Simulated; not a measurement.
# O6La2V2, PBE: a self-consistent calculation at fixed positions

Program: an electronic-structure code (development build), plane waves with its own PAW datasets. The cell matches entry 4124856 of the Crystallography Open Database, at 0.983 times its volume per atom.

## Input

Lengths are in Å, energies in eV and positions fractional. Keys for the starting density, mixing and convergence are left out.

```yaml
crystal:
  lattice:
    - [3.8877395, 0.0, 0.0]
    - [0.0, 7.77547899, 0.0]
    - [0.0, 0.0, 3.8877395]
  atoms:
    - { symbol: O, position: [0.5, 0.25, 0.0] }
    - { symbol: O, position: [0.5, 0.75, 0.0] }
    - { symbol: O, position: [0.0, 0.25, 0.5] }
    - { symbol: O, position: [0.0, 0.75, 0.5] }
    - { symbol: O, position: [0.5, 0.0, 0.5] }
    - { symbol: O, position: [0.5, 0.5, 0.5] }
    - { symbol: La, position: [0.0, 0.0, 0.0] }
    - { symbol: La, position: [0.0, 0.5, 0.0] }
    - { symbol: V, position: [0.5, 0.25, 0.5] }
    - { symbol: V, position: [0.5, 0.75, 0.5] }
kpoints:
  mp_grid: { grid: [5, 3, 5], shift: [0.0, 0.0, 0.0] }
magnetization:
  spin_polarized: true
scf:
  occupations: { method: fermi_dirac, width: 0.0467 }
hamiltonian:
  pseudopotentials: { kind: paw }
  xc: pbe
basis:
  ecutwfc: 420
```

## Result

- Free energy: -21743.5175 eV per cell, -2174.3518 eV per atom (its zero depends on the PAW datasets)
- Energy extrapolated to zero smearing: -21743.4917 eV per cell
- Valence electrons: 84
- k-points at the start of the run: 38 (the crystal's symmetry wasn't imposed)
- Spin: collinear
- Total spin moment of the cell: about 0.0 μB

Electrons near each atom are the smooth valence density's integral over a sphere (radii in Å: O 0.95, La 1.40, V 1.40). The spheres may overlap, only waves up to 11 Å⁻¹ are summed, and the values aren't ionic charges. The spin moments are the program's own, from other spheres that don't overlap.

| Atom | Electrons | Spin moment, μB |
|---|---|---|
| O 1 | 5.74 | 0.00 |
| O 2 | 5.74 | 0.00 |
| O 3 | 5.74 | 0.00 |
| O 4 | 5.74 | 0.00 |
| O 5 | 5.74 | 0.00 |
| O 6 | 5.74 | 0.00 |
| La 7 | 8.14 | 0.00 |
| La 8 | 8.14 | 0.00 |
| V 9 | 13.46 | -1.14 |
| V 10 | 13.46 | 1.14 |

Long-wave Fourier components of the smooth valence density, as the integral over the cell of the density times exp(-iG·r), in electrons:

| h k l | d, Å | Re | Im |
|---|---|---|---|
| 0 0 1 | 3.888 | -18.1 | 0.00 |
| 1 0 0 | 3.888 | -18.1 | 0.00 |
| 0 2 0 | 3.888 | -18.1 | 0.00 |
| 1 0 1 | 2.749 | 13.9 | 0.00 |
| 1 0 -1 | 2.749 | 13.9 | 0.00 |
| 0 2 1 | 2.749 | 13.9 | 0.00 |
| 0 2 -1 | 2.749 | 13.9 | 0.00 |
| 1 2 0 | 2.749 | 13.9 | 0.00 |
| 1 -2 0 | 2.749 | 13.9 | 0.00 |
| 1 2 1 | 2.245 | 12.4 | 0.00 |
| 1 2 -1 | 2.245 | 12.4 | 0.00 |
| 1 -2 1 | 2.245 | 12.4 | 0.00 |
| 1 -2 -1 | 2.245 | 12.4 | 0.00 |
| 0 0 2 | 1.944 | 30.9 | 0.00 |

This state isn't known to be the ground state.
